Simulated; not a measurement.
# SnTmAu2, a composed functional: a self-consistent calculation at fixed positions

Program: an electronic-structure code (development build), plane waves with its own PAW datasets. The cell is a known structure type with other elements put in, then strained and with its atoms displaced. It was generated, and needn't be a real material.

## Input

Lengths are in Å, energies in eV and positions fractional. Keys for the starting density, mixing and convergence are left out.

```yaml
crystal:
  lattice:
    - [0.016112, 3.519033, 3.528274]
    - [3.520207, 0.011311, 3.533075]
    - [3.515169, 3.518795, 0.016349]
  atoms:
    - { symbol: Sn, position: [0.984748, 0.98894, 0.994818] }
    - { symbol: Tm, position: [0.495302, 0.517793, 0.517524] }
    - { symbol: Au, position: [0.305088, 0.216693, 0.231662] }
    - { symbol: Au, position: [0.730601, 0.776234, 0.728643] }
kpoints:
  mp_grid: { grid: [5, 5, 5], shift: [0.5, 0.0, 0.0] }
magnetization:
  spin_polarized: false
scf:
  occupations: { method: methfessel_paxton, width: 0.0399 }
  lower_state_search: "off"
hamiltonian:
  pseudopotentials: { kind: paw }
  xc: { exchange: { rpw86: 0.64, pbe: 0.36 }, correlation: vwn5 }
basis:
  ecutwfc: 420
```

## Result

- Free energy: -45739.5897 eV per cell, -11434.8974 eV per atom (its zero depends on the PAW datasets)
- Energy extrapolated to zero smearing: -45739.5907 eV per cell
- Valence electrons: 75
- k-points at the start of the run: 63
- Spin: not polarised

Electrons near each atom are the smooth valence density's integral over a sphere (radii in Å: Sn 1.40, Tm 1.40, Au 1.40). The spheres may overlap, only waves up to 11 Å⁻¹ are summed, and the values aren't ionic charges.

| Atom | Electrons |
|---|---|
| Sn 1 | 12.26 |
| Tm 2 | 20.96 |
| Au 3 | 17.96 |
| Au 4 | 17.93 |

Long-wave Fourier components of the smooth valence density, as its integral over the cell times exp(-iG·r), in electrons:

| h k l | d, Å | Re | Im |
|---|---|---|---|
| 1 1 1 | 4.076 | -6.36 | 5.55 |
| 0 1 0 | 4.058 | -2.66 | 2.87 |
| 1 0 0 | 4.051 | -14.8 | 1.17 |
| 0 0 1 | 4.051 | -8.29 | 2.32 |
| 1 1 0 | 3.522 | -0.26 | 2.49 |
| 1 0 1 | 3.513 | 0.45 | -0.54 |
| 0 1 1 | 3.510 | 0.03 | -6.71 |
| 1 2 1 | 2.494 | 39.1 | -1.31 |
| 2 1 1 | 2.492 | 38.9 | -1.77 |
| 1 1 2 | 2.487 | 39.0 | 0.45 |
| 0 1 -1 | 2.483 | 39.6 | -1.72 |
| 1 -1 0 | 2.479 | 38.0 | -0.23 |
| 1 0 -1 | 2.479 | 38.9 | -2.06 |
| 2 2 1 | 2.129 | -8.24 | 5.47 |

This state isn't known to be the ground state.
